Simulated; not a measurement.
# Ca2Mg4Bi4, a composed functional: a self-consistent calculation at fixed positions

Program: an electronic-structure code (development build), plane waves with its own PAW datasets. The cell is a known structure type with other elements put in, at an estimated volume, with no exact symmetry. It was generated, and needn't be a real material.

## Input

Lengths are in Å, energies in eV and positions fractional. Keys for the starting density, mixing and convergence are left out.

```yaml
crystal:
  lattice:
    - [7.28153158, 4.12663434, 0.03937301]
    - [-2.43704399, 4.14372304, -0.01132307]
    - [4.90034557, -0.00601743, 7.81445948]
  atoms:
    - { symbol: Ca, position: [0.992766, 0.994412, 0.003155] }
    - { symbol: Ca, position: [0.493664, 0.498888, 0.008071] }
    - { symbol: Mg, position: [0.349357, 0.323028, 0.637313] }
    - { symbol: Mg, position: [0.849037, 0.809077, 0.638574] }
    - { symbol: Mg, position: [0.159269, 0.177225, 0.36493] }
    - { symbol: Mg, position: [0.639253, 0.693678, 0.383669] }
    - { symbol: Bi, position: [0.041635, 0.605833, 0.247491] }
    - { symbol: Bi, position: [0.54705, 0.116917, 0.243549] }
    - { symbol: Bi, position: [0.4469, 0.833819, 0.763682] }
    - { symbol: Bi, position: [0.949711, 0.368413, 0.76325] }
kpoints:
  mp_grid: { grid: [3, 4, 3], shift: [0.5, 0.5, 0.0] }
magnetization:
  spin_polarized: false
scf:
  occupations: { method: fermi_dirac }
  lower_state_search: "off"
hamiltonian:
  pseudopotentials: { kind: paw }
  xc: { exchange: { slater: 0.37, rpbe: 0.63 }, correlation: vwn5 }
basis:
  ecutwfc: 420
```

## Result

- Free energy: -60757.5639 eV per cell, -6075.7564 eV per atom (its zero depends on the PAW datasets)
- Energy extrapolated to zero smearing: -60757.5636 eV per cell
- Valence electrons: 120
- k-points at the start of the run: 18
- Spin: not polarised

Electrons near each atom are the smooth valence density's integral over a sphere (radii in Å: Ca 1.40, Mg 1.40, Bi 1.40). The spheres may overlap, only waves up to 11 Å⁻¹ are summed, and the values aren't ionic charges.

| Atom | Electrons |
|---|---|
| Ca 1 | 8.35 |
| Ca 2 | 8.35 |
| Mg 3 | 8.86 |
| Mg 4 | 8.82 |
| Mg 5 | 8.82 |
| Mg 6 | 8.82 |
| Bi 7 | 13.05 |
| Bi 8 | 13.06 |
| Bi 9 | 13.08 |
| Bi 10 | 13.05 |

Long-wave Fourier components of the smooth valence density, as its integral over the cell times exp(-iG·r), in electrons:

| h k l | d, Å | Re | Im |
|---|---|---|---|
| 0 0 1 | 7.789 | -4.30 | 0.28 |
| 1 0 1 | 7.401 | 0.32 | 0.46 |
| 1 0 0 | 7.343 | -0.72 | -0.41 |
| 0 1 -1 | 4.599 | 2.93 | 1.70 |
| 0 1 0 | 4.587 | -2.38 | 1.69 |
| 1 0 2 | 4.431 | -0.58 | 1.44 |
| 1 0 -1 | 4.394 | 1.25 | -0.36 |
| 1 -1 1 | 4.197 | -25.0 | 3.22 |
| 2 0 1 | 4.184 | -24.0 | 0.72 |
| 1 1 0 | 4.139 | -20.6 | -1.64 |
| 0 0 2 | 3.894 | -29.5 | 1.42 |
| 1 -1 2 | 3.708 | 34.9 | -4.69 |
| 2 0 2 | 3.700 | 8.49 | -1.46 |
| 1 -1 0 | 3.681 | 9.30 | 3.70 |

This state isn't known to be the ground state.
